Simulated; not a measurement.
# Pt2H8K4, a composed functional: a self-consistent calculation at fixed positions

Program: an electronic-structure code (development build), plane waves with its own PAW datasets. The cell matches entry 1529695 of the Crystallography Open Database, at 0.999 times its volume per atom.

## Input

Lengths are in Å, energies in eV and positions fractional. Keys for the starting density, mixing and convergence are left out.

```yaml
crystal:
  lattice:
    - [5.580864, 0.0, 0.0]
    - [0.0, 5.580864, 0.0]
    - [0.0, 0.0, 8.083355]
  atoms:
    - { symbol: Pt, position: [0.0, 0.0, 0.0] }
    - { symbol: Pt, position: [0.5, 0.5, 0.5] }
    - { symbol: H, position: [0.201, 0.201, 0.0] }
    - { symbol: H, position: [0.299, 0.701, 0.5] }
    - { symbol: H, position: [0.799, 0.799, 0.0] }
    - { symbol: H, position: [0.701, 0.299, 0.5] }
    - { symbol: H, position: [0.0, 0.0, 0.195] }
    - { symbol: H, position: [0.5, 0.5, 0.695] }
    - { symbol: H, position: [0.5, 0.5, 0.305] }
    - { symbol: H, position: [0.0, 0.0, 0.805] }
    - { symbol: K, position: [0.0, 0.5, 0.25] }
    - { symbol: K, position: [0.0, 0.5, 0.75] }
    - { symbol: K, position: [0.5, 0.0, 0.25] }
    - { symbol: K, position: [0.5, 0.0, 0.75] }
kpoints:
  mp_grid: { grid: [3, 3, 3], shift: [0.0, 0.0, 0.5] }
magnetization:
  spin_polarized: false
scf:
  occupations: { method: methfessel_paxton, width: 0.1468 }
  lower_state_search: "off"
hamiltonian:
  pseudopotentials: { kind: paw }
  xc: { exchange: { slater: 0.75, pbe: 0.25 }, correlation: lda }
basis:
  ecutwfc: 420
```

## Result

- Free energy: -30854.1022 eV per cell, -2203.8644 eV per atom (its zero depends on the PAW datasets)
- Energy extrapolated to zero smearing: -30854.1022 eV per cell
- Valence electrons: 80
- k-points at the start of the run: 6
- Spin: not polarised

Electrons near each atom are the smooth valence density's integral over a sphere (radii in Å: Pt 1.40, H 0.66, K 1.40). The spheres may overlap, only waves up to 11 Å⁻¹ are summed, and the values aren't ionic charges.

| Atom | Electrons |
|---|---|
| Pt 1 | 17.57 |
| Pt 2 | 17.57 |
| H 3 | 0.74 |
| H 4 | 0.74 |
| H 5 | 0.74 |
| H 6 | 0.74 |
| H 7 | 0.75 |
| H 8 | 0.75 |
| H 9 | 0.75 |
| H 10 | 0.75 |
| K 11 | 7.83 |
| K 12 | 7.83 |
| K 13 | 7.83 |
| K 14 | 7.83 |

Long-wave Fourier components of the smooth valence density, as its integral over the cell times exp(-iG·r), in electrons:

| h k l | d, Å | Re | Im |
|---|---|---|---|
| 0 1 1 | 4.593 | 31.2 | 0.00 |
| 0 1 -1 | 4.593 | 31.2 | 0.00 |
| 1 0 1 | 4.593 | 31.2 | 0.00 |
| 1 0 -1 | 4.593 | 31.2 | 0.00 |
| 0 0 2 | 4.042 | 2.65 | 0.00 |
| 1 1 0 | 3.946 | 5.64 | 0.00 |
| 1 -1 0 | 3.946 | 5.64 | 0.00 |
| 1 1 1 | 3.546 | -2.97 | 0.00 |
| 1 1 -1 | 3.546 | -2.97 | 0.00 |
| 1 -1 1 | 3.546 | 2.97 | 0.00 |
| 1 -1 -1 | 3.546 | 2.97 | 0.00 |
| 1 1 2 | 2.824 | 37.6 | 0.00 |
| 1 1 -2 | 2.824 | 37.6 | 0.00 |
| 1 -1 2 | 2.824 | 37.6 | 0.00 |

This state isn't known to be the ground state.
